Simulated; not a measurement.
# SbAg3, a composed functional: a self-consistent calculation at fixed positions

Program: an electronic-structure code (development build), plane waves with its own PAW datasets. The cell matches entry 1510040 of the Crystallography Open Database, at 0.966 times its volume per atom.

## Input

Lengths are in Å, energies in eV and positions fractional. Keys for the starting density, mixing and convergence are left out.

```yaml
crystal:
  lattice:
    - [4.75721859, 0.0, 0.0]
    - [0.0, 2.94447417, 0.0]
    - [0.0, 0.0, 5.15455951]
  atoms:
    - { symbol: Sb, position: [0.0, 0.0, 0.0] }
    - { symbol: Ag, position: [0.5, 0.5, 0.17] }
    - { symbol: Ag, position: [0.0, 0.5, 0.5] }
    - { symbol: Ag, position: [0.5, 0.0, 0.65] }
kpoints:
  mp_grid: { grid: [4, 6, 4], shift: [0.5, 0.0, 0.5] }
magnetization:
  spin_polarized: false
scf:
  occupations: { method: fermi_dirac }
  lower_state_search: "off"
hamiltonian:
  pseudopotentials: { kind: paw }
  xc: { exchange: slater, correlation: lda }
basis:
  ecutwfc: 420
```

## Result

- Free energy: -28709.9374 eV per cell, -7177.4844 eV per atom (its zero depends on the PAW datasets)
- Energy extrapolated to zero smearing: -28709.9280 eV per cell
- Valence electrons: 72
- k-points at the start of the run: 16
- Spin: not polarised

Electrons near each atom are the smooth valence density's integral over a sphere (radii in Å: Sb 1.40, Ag 1.40). The spheres may overlap, only waves up to 11 Å⁻¹ are summed, and the values aren't ionic charges.

| Atom | Electrons |
|---|---|
| Sb 1 | 13.18 |
| Ag 2 | 18.15 |
| Ag 3 | 18.15 |
| Ag 4 | 18.11 |

Long-wave Fourier components of the smooth valence density, as its integral over the cell times exp(-iG·r), in electrons:

| h k l | d, Å | Re | Im |
|---|---|---|---|
| 0 0 1 | 5.155 | -5.95 | -1.09 |
| 1 0 0 | 4.757 | -4.21 | 0.00 |
| 1 0 1 | 3.496 | -2.49 | 0.94 |
| 1 0 -1 | 3.496 | -2.49 | -0.94 |
| 0 1 0 | 2.945 | -3.73 | 0.00 |
| 0 0 2 | 2.577 | 9.45 | -20.0 |
| 0 1 1 | 2.557 | 6.89 | 18.6 |
| 0 1 -1 | 2.557 | 6.89 | -18.6 |
| 1 1 0 | 2.504 | -3.31 | 0.00 |
| 1 -1 0 | 2.504 | -3.31 | 0.00 |
| 2 0 0 | 2.379 | 37.9 | 0.00 |
| 1 0 2 | 2.266 | 24.7 | 17.5 |
| 1 0 -2 | 2.266 | 24.7 | -17.5 |
| 1 1 1 | 2.252 | 26.7 | -16.3 |

This state isn't known to be the ground state.
